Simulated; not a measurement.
# Sr2CuO2Cl2, r2SCAN: a self-consistent calculation at fixed positions

Program: an electronic-structure code (development build), plane waves with its own PAW datasets. The cell is a known structure type with other elements put in, at an estimated volume. It was generated, and needn't be a real material.

## Input

Lengths are in Å, energies in eV and positions fractional. Keys for the starting density, mixing and convergence are left out.

```yaml
crystal:
  lattice:
    - [0.0, 3.881445, 0.0]
    - [3.881445, 0.0, 0.0]
    - [1.940723, 1.940723, -8.332805]
  atoms:
    - { symbol: Sr, position: [0.395, 0.395, 0.21] }
    - { symbol: Sr, position: [0.605, 0.605, 0.79] }
    - { symbol: Cu, position: [0.0, 0.0, 0.0] }
    - { symbol: O, position: [0.5, 0.0, 0.0] }
    - { symbol: O, position: [0.0, 0.5, 0.0] }
    - { symbol: Cl, position: [0.147, 0.147, 0.706] }
    - { symbol: Cl, position: [0.853, 0.853, 0.294] }
kpoints:
  mp_grid: { grid: [5, 5, 2], shift: [0.0, 0.0, 0.5] }
magnetization:
  spin_polarized: false
scf:
  occupations: { method: gaussian, width: 0.2753 }
  lower_state_search: "off"
hamiltonian:
  pseudopotentials: { kind: paw }
  xc: r2scan
total_charge: 2
basis:
  ecutwfc: 500
```

## Result

- Free energy: -17069.7428 eV per cell, -2438.5347 eV per atom (its zero depends on the PAW datasets)
- Energy extrapolated to zero smearing: -17069.6481 eV per cell
- Valence electrons: 63
- k-points at the start of the run: 15
- Spin: not polarised

Electrons near each atom are the smooth valence density's integral over a sphere (radii in Å: Sr 1.40, Cu 1.40, O 0.95, Cl 1.28). The spheres may overlap, only waves up to 11 Å⁻¹ are summed, and the values aren't ionic charges.

| Atom | Electrons |
|---|---|
| Sr 1 | 8.03 |
| Sr 2 | 8.03 |
| Cu 3 | 18.99 |
| O 4 | 5.57 |
| O 5 | 5.57 |
| Cl 6 | 6.16 |
| Cl 7 | 6.16 |

Long-wave Fourier components of the smooth valence density, as its integral over the cell times exp(-iG·r), in electrons:

| h k l | d, Å | Re | Im |
|---|---|---|---|
| 0 0 1 | 8.333 | 30.6 | 0.00 |
| 0 0 2 | 4.166 | 6.95 | 0.00 |
| 0 1 0 | 3.780 | 11.7 | 0.00 |
| 0 1 1 | 3.780 | 11.7 | 0.00 |
| 1 0 0 | 3.780 | 11.7 | 0.00 |
| 1 0 1 | 3.780 | 11.7 | 0.00 |
| 0 1 -1 | 3.182 | 11.5 | 0.00 |
| 1 0 -1 | 3.182 | 11.5 | 0.00 |
| 0 1 2 | 3.182 | 11.5 | 0.00 |
| 1 0 2 | 3.182 | 11.5 | 0.00 |
| 0 0 3 | 2.778 | 20.8 | 0.00 |
| 1 1 1 | 2.745 | 19.6 | 0.00 |
| 1 -1 0 | 2.745 | 19.6 | 0.00 |
| 1 1 0 | 2.607 | 5.87 | 0.00 |

This state isn't known to be the ground state.
